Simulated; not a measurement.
# SbMn2Na3O6, PBE: a self-consistent calculation at fixed positions

Program: an electronic-structure code (development build), plane waves with its own PAW datasets. The cell is a slab in vacuum. It was generated, and needn't be a real material.

## Input

Lengths are in Å, energies in eV and positions fractional. Keys for the starting density, mixing and convergence are left out.

```yaml
crystal:
  lattice:
    - [5.480629, 0.0, 0.0]
    - [-2.789725, -4.727266, 0.0]
    - [0.0, 0.0, 17.662896]
  atoms:
    - { symbol: Sb, position: [0.240606, 0.252109, 0.193411] }
    - { symbol: Mn, position: [0.552615, 0.884294, 0.190403], spin: 4.5 }
    - { symbol: Mn, position: [0.87663, 0.52606, 0.196722], spin: -4.5 }
    - { symbol: Na, position: [0.520452, 0.528076, 0.039141] }
    - { symbol: Na, position: [0.216327, 0.880785, 0.040705] }
    - { symbol: Na, position: [0.870032, 0.217735, 0.052647] }
    - { symbol: O, position: [0.221175, 0.939537, 0.264301] }
    - { symbol: O, position: [0.479573, 0.161969, 0.128743] }
    - { symbol: O, position: [0.195471, 0.543712, 0.130248] }
    - { symbol: O, position: [0.868329, 0.225399, 0.262941] }
    - { symbol: O, position: [0.884141, 0.926024, 0.150957] }
    - { symbol: O, position: [0.495065, 0.539033, 0.26158] }
kpoints:
  mp_grid: { grid: [4, 4, 1], shift: [0.5, 0.5, 0.0] }
magnetization:
  spin_polarized: true
scf:
  occupations: { method: fermi_dirac }
hamiltonian:
  pseudopotentials: { kind: paw }
  xc: pbe
basis:
  ecutwfc: 420
```

## Result

- Free energy: -22142.1006 eV per cell, -1845.1750 eV per atom (its zero depends on the PAW datasets)
- Energy extrapolated to zero smearing: -22142.0169 eV per cell
- Valence electrons: 108
- k-points at the start of the run: 8
- Spin: collinear
- Total spin moment of the cell: about -0.6 μB

Electrons near each atom are the smooth valence density's integral over a sphere (radii in Å: Sb 1.40, Mn 1.40, Na 1.40, O 0.95). The spheres may overlap, only waves up to 11 Å⁻¹ are summed, and the values aren't ionic charges. The spin moments are the program's own, from other spheres that don't overlap.

| Atom | Electrons | Spin moment, μB |
|---|---|---|
| Sb 1 | 13.79 | 0.00 |
| Mn 2 | 14.61 | 3.11 |
| Mn 3 | 14.18 | -3.59 |
| Na 4 | 8.33 | 0.00 |
| Na 5 | 8.43 | 0.00 |
| Na 6 | 8.45 | 0.00 |
| O 7 | 5.49 | -0.15 |
| O 8 | 5.73 | -0.02 |
| O 9 | 5.71 | 0.01 |
| O 10 | 5.50 | -0.03 |
| O 11 | 5.75 | 0.03 |
| O 12 | 5.60 | 0.00 |

Long-wave Fourier components of the smooth valence density, as its integral over the cell times exp(-iG·r), in electrons:

| h k l | d, Å | Re | Im |
|---|---|---|---|
| 0 0 1 | 17.663 | 50.9 | -80.1 |
| 0 0 2 | 8.831 | -30.2 | -54.9 |
| 0 0 3 | 5.888 | -27.8 | 8.48 |
| 1 -1 0 | 4.763 | -2.20 | 2.94 |
| 0 1 0 | 4.727 | -0.40 | -4.85 |
| 1 0 0 | 4.720 | -3.20 | -3.28 |
| 1 -1 1 | 4.599 | 1.08 | 2.82 |
| 1 -1 -1 | 4.599 | -4.87 | -0.17 |
| 0 1 1 | 4.566 | -4.16 | -1.45 |
| 0 1 -1 | 4.566 | 4.11 | -1.81 |
| 1 0 1 | 4.560 | -3.36 | -0.60 |
| 1 0 -1 | 4.560 | -0.76 | -3.98 |
| 0 0 4 | 4.416 | 15.3 | 14.3 |
| 1 -1 2 | 4.192 | 2.73 | 0.81 |

This state isn't known to be the ground state.
